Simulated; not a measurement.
# Cd2Au2Se4Cs2, a composed functional: a self-consistent calculation at fixed positions

Program: an electronic-structure code (development build), plane waves with its own PAW datasets. The cell is a known structure type with other elements put in, then strained and with its atoms displaced. It was generated, and needn't be a real material.

## Input

Lengths are in Å, energies in eV and positions fractional. Keys for the starting density, mixing and convergence are left out.

```yaml
crystal:
  lattice:
    - [6.721591, 0.066942, 0.130149]
    - [3.289337, -7.313547, -0.166311]
    - [-0.119347, -0.198769, -6.253864]
  atoms:
    - { symbol: Cd, position: [0.735033, 0.005605, 0.507752] }
    - { symbol: Cd, position: [0.231873, 0.000712, 0.503464] }
    - { symbol: Au, position: [0.514547, 0.001838, 0.998047] }
    - { symbol: Au, position: [0.992128, 0.015268, 0.993926] }
    - { symbol: Se, position: [0.593, 0.790656, 0.709676] }
    - { symbol: Se, position: [0.90821, 0.22204, 0.695155] }
    - { symbol: Se, position: [0.372109, 0.223897, 0.257387] }
    - { symbol: Se, position: [0.117318, 0.796996, 0.265832] }
    - { symbol: Cs, position: [0.219444, 0.501333, 0.779167] }
    - { symbol: Cs, position: [0.734077, 0.521183, 0.244676] }
kpoints:
  mp_grid: { grid: [3, 3, 3], shift: [0.0, 0.5, 0.5] }
magnetization:
  spin_polarized: false
scf:
  occupations: { method: fermi_dirac, width: 0.1064 }
  lower_state_search: "off"
hamiltonian:
  pseudopotentials: { kind: paw }
  xc:
    exchange: { pbe: { weight: 1.0, kappa: 1.192, mu: 0.2504 } }
    correlation: pbesol
basis:
  ecutwfc: 420
```

## Result

- Free energy: -76469.1723 eV per cell, -7646.9172 eV per atom (its zero depends on the PAW datasets)
- Energy extrapolated to zero smearing: -76469.1722 eV per cell
- Valence electrons: 160
- k-points at the start of the run: 14
- Spin: not polarised

Electrons near each atom are the smooth valence density's integral over a sphere (radii in Å: Cd 1.40, Au 1.40, Se 1.40, Cs 1.40). The spheres may overlap, only waves up to 11 Å⁻¹ are summed, and the values aren't ionic charges.

| Atom | Electrons |
|---|---|
| Cd 1 | 18.68 |
| Cd 2 | 18.83 |
| Au 3 | 17.91 |
| Au 4 | 18.07 |
| Se 5 | 15.17 |
| Se 6 | 15.23 |
| Se 7 | 15.14 |
| Se 8 | 15.28 |
| Cs 9 | 6.69 |
| Cs 10 | 6.69 |

Long-wave Fourier components of the smooth valence density, as its integral over the cell times exp(-iG·r), in electrons:

| h k l | d, Å | Re | Im |
|---|---|---|---|
| 0 1 0 | 7.335 | 70.5 | -2.30 |
| 0 0 1 | 6.241 | -11.4 | 0.71 |
| 1 0 0 | 6.149 | 1.73 | -1.81 |
| 1 1 0 | 6.066 | -0.83 | -3.67 |
| 0 1 1 | 4.907 | -5.59 | 1.01 |
| 0 1 -1 | 4.613 | -5.96 | -1.80 |
| 1 0 -1 | 4.519 | 21.0 | -2.71 |
| 1 1 -1 | 4.367 | -23.6 | 7.83 |
| 1 1 1 | 4.333 | 19.2 | 4.16 |
| 1 0 1 | 4.253 | -24.2 | -0.59 |
| 1 -1 0 | 3.987 | 1.17 | 5.22 |
| 1 2 0 | 3.920 | 3.28 | 2.03 |
| 0 2 0 | 3.667 | 21.2 | -0.62 |
| 1 -1 -1 | 3.478 | 50.2 | 2.65 |

This state isn't known to be the ground state.
